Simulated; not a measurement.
# Ag2Se4Al2, PBE: a self-consistent calculation at fixed positions

Program: an electronic-structure code (development build), plane waves with its own PAW datasets. The cell is a slab in vacuum. It was generated, and needn't be a real material.

## Input

Lengths are in Å, energies in eV and positions fractional. Keys for the starting density, mixing and convergence are left out.

```yaml
crystal:
  lattice:
    - [6.061613, 0.0, 0.0]
    - [2.876524, 6.190808, 0.0]
    - [0.0, 0.0, 22.34959204]
  atoms:
    - { symbol: Ag, position: [0.941907, 0.142704, 0.45881841] }
    - { symbol: Ag, position: [0.233404, 0.53584, 0.39976156] }
    - { symbol: Se, position: [0.24813, 0.058412, 0.54593523] }
    - { symbol: Se, position: [0.927878, 0.671812, 0.60023844] }
    - { symbol: Se, position: [0.823829, 0.836651, 0.42844831] }
    - { symbol: Se, position: [0.535295, 0.460775, 0.491355] }
    - { symbol: Al, position: [0.31846, 0.38058, 0.57236761] }
    - { symbol: Al, position: [0.63354, 0.760252, 0.51618949] }
kpoints:
  mp_grid: { grid: [4, 3, 1], shift: [0.5, 0.5, 0.0] }
magnetization:
  spin_polarized: false
scf:
  occupations: { method: fermi_dirac }
hamiltonian:
  pseudopotentials: { kind: paw }
  xc: pbe
basis:
  ecutwfc: 420
```

## Result

- Free energy: -38134.2050 eV per cell, -4766.7756 eV per atom (its zero depends on the PAW datasets)
- Energy extrapolated to zero smearing: -38134.1984 eV per cell
- Valence electrons: 108
- k-points at the start of the run: 6
- Spin: not polarised

Electrons near each atom are the smooth valence density's integral over a sphere (radii in Å: Ag 1.40, Se 1.40, Al 1.40). The spheres may overlap, only waves up to 11 Å⁻¹ are summed, and the values aren't ionic charges.

| Atom | Electrons |
|---|---|
| Ag 1 | 18.02 |
| Ag 2 | 17.92 |
| Se 3 | 15.03 |
| Se 4 | 14.98 |
| Se 5 | 15.05 |
| Se 6 | 15.14 |
| Al 7 | 1.92 |
| Al 8 | 2.12 |

Long-wave Fourier components of the smooth valence density, as its integral over the cell times exp(-iG·r), in electrons:

| h k l | d, Å | Re | Im |
|---|---|---|---|
| 0 0 1 | 22.350 | -97.1 | -8.19 |
| 0 0 2 | 11.175 | 68.5 | 14.5 |
| 0 0 3 | 7.450 | -32.7 | -17.7 |
| 0 1 0 | 6.191 | -6.91 | 7.83 |
| 0 1 1 | 5.966 | 2.25 | -0.36 |
| 0 1 -1 | 5.966 | 5.59 | -7.78 |
| 0 0 4 | 5.587 | 1.10 | 17.4 |
| 1 0 0 | 5.497 | 21.1 | -2.85 |
| 0 1 2 | 5.415 | 5.67 | -11.3 |
| 0 1 -2 | 5.415 | 0.96 | 0.36 |
| 1 1 0 | 5.390 | 4.46 | 15.8 |
| 1 0 1 | 5.338 | -18.7 | 1.95 |
| 1 0 -1 | 5.338 | -15.5 | 1.37 |
| 1 1 1 | 5.240 | 4.21 | -21.2 |

This state isn't known to be the ground state.
